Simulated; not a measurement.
# V2F4, PBE +U: a self-consistent calculation at fixed positions

Program: an electronic-structure code (development build), plane waves with its own PAW datasets. The cell is a known structure type with other elements put in, at an estimated volume. It was generated, and needn't be a real material.

## Input

Lengths are in Å, energies in eV and positions fractional. Keys for the starting density, mixing and convergence are left out.

```yaml
crystal:
  lattice:
    - [4.8163896, 0.0, 0.0]
    - [0.0, 4.8163896, 0.0]
    - [0.0, 0.0, 3.16606178]
  atoms:
    - { symbol: V, position: [0.0, 0.0, 0.0], spin: 3.0 }
    - { symbol: V, position: [0.5, 0.5, 0.5], spin: -3.0 }
    - { symbol: F, position: [0.304, 0.304, 0.0] }
    - { symbol: F, position: [0.696, 0.696, 0.0] }
    - { symbol: F, position: [0.804, 0.196, 0.5] }
    - { symbol: F, position: [0.196, 0.804, 0.5] }
kpoints:
  mp_grid: { grid: [4, 4, 6], shift: [0.5, 0.5, 0.0] }
magnetization:
  spin_polarized: true
scf:
  occupations: { method: fermi_dirac, width: 0.0572 }
hamiltonian:
  pseudopotentials: { kind: paw }
  xc: pbe
  hubbard:
    projectors: all-electron-ortho-atomic
    sites: [{ species: V, l: d, u_eff: 6.84 }]
basis:
  ecutwfc: 420
```

## Result

- Free energy: -9058.5745 eV per cell, -1509.7624 eV per atom (its zero depends on the PAW datasets)
- Energy extrapolated to zero smearing: -9058.5745 eV per cell
- Valence electrons: 54
- k-points at the start of the run: 24
- Spin: collinear
- Total spin moment of the cell: about 0.0 μB

Electrons near each atom are the smooth valence density's integral over a sphere (radii in Å: V 1.40, F 0.96). The spheres may overlap, only waves up to 11 Å⁻¹ are summed, and the values aren't ionic charges. The spin moments are the program's own, from other spheres that don't overlap.

| Atom | Electrons | Spin moment, μB |
|---|---|---|
| V 1 | 12.26 | 2.27 |
| V 2 | 12.26 | -2.27 |
| F 3 | 6.79 | -0.01 |
| F 4 | 6.79 | -0.01 |
| F 5 | 6.79 | 0.01 |
| F 6 | 6.79 | 0.01 |

Long-wave Fourier components of the smooth valence density, as its integral over the cell times exp(-iG·r), in electrons:

| h k l | d, Å | Re | Im |
|---|---|---|---|
| 1 1 0 | 3.406 | 20.6 | 0.00 |
| 1 -1 0 | 3.406 | 20.6 | 0.00 |
| 0 1 1 | 2.646 | 8.49 | 0.00 |
| 0 1 -1 | 2.646 | 8.49 | 0.00 |
| 1 0 1 | 2.646 | 8.49 | 0.00 |
| 1 0 -1 | 2.646 | 8.49 | 0.00 |
| 0 2 0 | 2.408 | -0.65 | 0.00 |
| 2 0 0 | 2.408 | -0.65 | 0.00 |
| 1 1 1 | 2.319 | -16.4 | 0.00 |
| 1 1 -1 | 2.319 | -16.4 | 0.00 |
| 1 -1 1 | 2.319 | 16.4 | 0.00 |
| 1 -1 -1 | 2.319 | 16.4 | 0.00 |
| 1 2 0 | 2.154 | 10.2 | 0.00 |
| 1 -2 0 | 2.154 | -10.2 | 0.00 |

This state isn't known to be the ground state.
